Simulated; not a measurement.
# Hf2Ge2Te2, PBEsol: a self-consistent calculation at fixed positions

Program: an electronic-structure code (development build), plane waves with its own PAW datasets. The cell is a known structure type with other elements put in, then strained and with its atoms displaced. It was generated, and needn't be a real material.

## Input

Lengths are in Å, energies in eV and positions fractional. Keys for the starting density, mixing and convergence are left out.

```yaml
crystal:
  lattice:
    - [3.580245, -0.028665, 0.02403]
    - [-0.028665, 3.881028, 0.099391]
    - [0.063708, 0.263507, 9.890259]
  atoms:
    - { symbol: Hf, position: [0.943995, 0.487459, 0.205286] }
    - { symbol: Hf, position: [0.523968, 0.960876, 0.792238] }
    - { symbol: Ge, position: [0.062847, 0.009017, 0.01796] }
    - { symbol: Ge, position: [0.513844, 0.48846, 0.989834] }
    - { symbol: Te, position: [0.047007, 0.487769, 0.648038] }
    - { symbol: Te, position: [0.465449, 0.992525, 0.331278] }
kpoints:
  mp_grid: { grid: [5, 5, 2], shift: [0.0, 0.0, 0.0] }
magnetization:
  spin_polarized: false
scf:
  occupations: { method: fermi_dirac, width: 0.0769 }
  lower_state_search: "off"
hamiltonian:
  pseudopotentials: { kind: paw }
  xc: pbesol
basis:
  ecutwfc: 420
```

## Result

- Free energy: -53509.5948 eV per cell, -8918.2658 eV per atom (its zero depends on the PAW datasets)
- Energy extrapolated to zero smearing: -53509.5803 eV per cell
- Valence electrons: 112
- k-points at the start of the run: 26
- Spin: not polarised

Electrons near each atom are the smooth valence density's integral over a sphere (radii in Å: Hf 1.40, Ge 1.40, Te 1.40). The spheres may overlap, only waves up to 11 Å⁻¹ are summed, and the values aren't ionic charges.

| Atom | Electrons |
|---|---|
| Hf 1 | 24.09 |
| Hf 2 | 23.96 |
| Ge 3 | 13.25 |
| Ge 4 | 13.31 |
| Te 5 | 14.19 |
| Te 6 | 14.24 |

Long-wave Fourier components of the smooth valence density, as its integral over the cell times exp(-iG·r), in electrons:

| h k l | d, Å | Re | Im |
|---|---|---|---|
| 0 0 1 | 9.880 | 23.7 | -1.61 |
| 0 0 2 | 4.940 | -24.2 | -3.10 |
| 0 1 0 | 3.877 | -0.55 | 1.54 |
| 0 1 1 | 3.675 | -4.28 | 16.3 |
| 1 0 0 | 3.580 | -1.93 | 0.89 |
| 0 1 -1 | 3.546 | 5.55 | -16.7 |
| 1 0 1 | 3.381 | 1.74 | -17.1 |
| 1 0 -1 | 3.351 | -5.20 | 21.8 |
| 0 0 3 | 3.293 | 12.1 | 1.82 |
| 0 1 2 | 3.130 | -6.45 | 28.7 |
| 0 1 -2 | 2.975 | 1.74 | -35.0 |
| 1 0 2 | 2.918 | 2.37 | -44.5 |
| 1 0 -2 | 2.880 | 2.20 | 28.0 |
| 1 -1 0 | 2.651 | -28.5 | -0.95 |

This state isn't known to be the ground state.
